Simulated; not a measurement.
# Cd6P2Cl6, r2SCAN: a self-consistent calculation at fixed positions

Program: an electronic-structure code (development build), plane waves with its own PAW datasets. The cell is a slab in vacuum. It was generated, and needn't be a real material.

## Input

Lengths are in Å, energies in eV and positions fractional. Keys for the starting density, mixing and convergence are left out.

```yaml
crystal:
  lattice:
    - [7.947843, 0.0, 0.0]
    - [-0.026791, 6.922865, 0.0]
    - [0.0, 0.0, 22.89051056]
  atoms:
    - { symbol: Cd, position: [0.36501, 0.473361, 0.58205538] }
    - { symbol: Cd, position: [0.627437, 0.993517, 0.42780843] }
    - { symbol: Cd, position: [0.880429, 0.958885, 0.57817012] }
    - { symbol: Cd, position: [0.134446, 0.00643, 0.42381208] }
    - { symbol: Cd, position: [0.393228, 0.479899, 0.39204441] }
    - { symbol: Cd, position: [0.860026, 0.479445, 0.47562391] }
    - { symbol: P, position: [0.404707, 0.885371, 0.37133292] }
    - { symbol: P, position: [0.884753, 0.141593, 0.48094427] }
    - { symbol: Cl, position: [0.640112, 0.303611, 0.62609365] }
    - { symbol: Cl, position: [0.355723, 0.322548, 0.48888524] }
    - { symbol: Cl, position: [0.121112, 0.278792, 0.62866709] }
    - { symbol: Cl, position: [0.146888, 0.64586, 0.54115438] }
    - { symbol: Cl, position: [0.892533, 0.659173, 0.39286696] }
    - { symbol: Cl, position: [0.627478, 0.67098, 0.53090631] }
kpoints:
  mp_grid: { grid: [3, 3, 1], shift: [0.0, 0.5, 0.0] }
magnetization:
  spin_polarized: false
scf:
  occupations: { method: fermi_dirac, width: 0.0181 }
  lower_state_search: "off"
hamiltonian:
  pseudopotentials: { kind: paw }
  xc: r2scan
efield:
  axis: 3
  dipole_correction: true
basis:
  ecutwfc: 500
```

## Result

- Free energy: -57635.1817 eV per cell, -4116.7987 eV per atom (its zero depends on the PAW datasets)
- Energy extrapolated to zero smearing: -57635.1817 eV per cell
- Valence electrons: 172
- k-points at the start of the run: 5
- Spin: not polarised

Electrons near each atom are the smooth valence density's integral over a sphere (radii in Å: Cd 1.40, P 1.39, Cl 1.28). The spheres may overlap, only waves up to 11 Å⁻¹ are summed, and the values aren't ionic charges.

| Atom | Electrons |
|---|---|
| Cd 1 | 18.72 |
| Cd 2 | 18.77 |
| Cd 3 | 18.38 |
| Cd 4 | 18.62 |
| Cd 5 | 18.50 |
| Cd 6 | 18.83 |
| P 7 | 4.33 |
| P 8 | 4.54 |
| Cl 9 | 6.14 |
| Cl 10 | 6.28 |
| Cl 11 | 6.16 |
| Cl 12 | 6.27 |
| Cl 13 | 6.27 |
| Cl 14 | 6.20 |

Long-wave Fourier components of the smooth valence density, as the integral over the cell of the density times exp(-iG·r), in electrons:

| h k l | d, Å | Re | Im |
|---|---|---|---|
| 0 0 1 | 22.890 | -149 | -9.95 |
| 0 0 2 | 11.445 | 90.1 | 17.0 |
| 1 0 0 | 7.948 | -1.35 | 0.36 |
| 0 0 3 | 7.630 | -21.6 | -19.2 |
| 1 0 1 | 7.508 | -5.24 | 4.40 |
| 1 0 -1 | 7.508 | 2.42 | -10.6 |
| 0 1 0 | 6.923 | -10.2 | -5.63 |
| 0 1 1 | 6.626 | 17.3 | -3.34 |
| 0 1 -1 | 6.626 | -0.03 | 10.8 |
| 1 0 2 | 6.528 | 12.4 | -0.60 |
| 1 0 -2 | 6.528 | 3.45 | 20.1 |
| 0 1 2 | 5.923 | -15.1 | 13.2 |
| 0 1 -2 | 5.923 | 4.10 | -12.5 |
| 0 0 4 | 5.723 | -31.1 | 16.5 |

This state isn't known to be the ground state.
